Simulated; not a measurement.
# MgBr3, r2SCAN: a self-consistent calculation at fixed positions

Program: an electronic-structure code (development build), plane waves with its own PAW datasets. The system is an isolated atom, molecule or cluster in a periodic box.

## Input

Lengths are in Å, energies in eV and positions fractional. Keys for the starting density, mixing and convergence are left out.

```yaml
crystal:
  lattice:
    - [13.269096, 0.0, 0.0]
    - [0.0, 13.32285, 0.0]
    - [0.0, 0.0, 11.378026]
  atoms:
    - { symbol: Mg, position: [0.484238733, 0.537059311, 0.509194502] }
    - { symbol: Br, position: [0.353578346, 0.647848225, 0.41234437] }
    - { symbol: Br, position: [0.455335646, 0.352151775, 0.525314453] }
    - { symbol: Br, position: [0.646421654, 0.615659905, 0.58765563] }
kpoints:
  mp_grid: { grid: [1, 1, 1], shift: [0.0, 0.0, 0.0] }
magnetization:
  spin_polarized: true
scf:
  occupations: { method: fermi_dirac }
hamiltonian:
  pseudopotentials: { kind: paw }
  xc: r2scan
basis:
  ecutwfc: 500
```

## Result

- Free energy: -10307.6534 eV per cell, -2576.9134 eV per atom (its zero depends on the PAW datasets)
- Energy extrapolated to zero smearing: -10307.5469 eV per cell
- Valence electrons: 31
- k-points at the start of the run: 1
- Spin: collinear
- Total spin moment of the cell: about 0.9 μB

Electrons near each atom are the smooth valence density's integral over a sphere (radii in Å: Mg 1.40, Br 1.40). The spheres may overlap, only waves up to 11 Å⁻¹ are summed, and the values aren't ionic charges. The spin moments are the program's own, from other spheres that don't overlap.

| Atom | Electrons | Spin moment, μB |
|---|---|---|
| Mg 1 | 8.81 | -0.01 |
| Br 2 | 5.97 | 0.20 |
| Br 3 | 5.99 | 0.18 |
| Br 4 | 5.97 | 0.21 |

Long-wave Fourier components of the smooth valence density, as its integral over the cell times exp(-iG·r), in electrons:

| h k l | d, Å | Re | Im |
|---|---|---|---|
| 0 1 0 | 13.323 | -22.3 | 6.67 |
| 1 0 0 | 13.269 | -24.1 | -2.81 |
| 0 0 1 | 11.378 | -27.3 | 1.59 |
| 1 1 0 | 9.402 | 17.3 | -1.67 |
| 1 -1 0 | 9.402 | 18.4 | 4.06 |
| 0 1 1 | 8.652 | 21.1 | -6.62 |
| 0 1 -1 | 8.652 | 18.8 | -3.40 |
| 1 0 1 | 8.637 | 16.7 | 1.15 |
| 1 0 -1 | 8.637 | 26.7 | 4.14 |
| 1 1 1 | 7.247 | -13.4 | -1.79 |
| 1 1 -1 | 7.247 | -18.1 | 3.34 |
| 1 -1 1 | 7.247 | -12.7 | 2.00 |
| 1 -1 -1 | 7.247 | -21.0 | -8.52 |
| 0 2 0 | 6.661 | 5.14 | -9.77 |

This state isn't known to be the ground state.
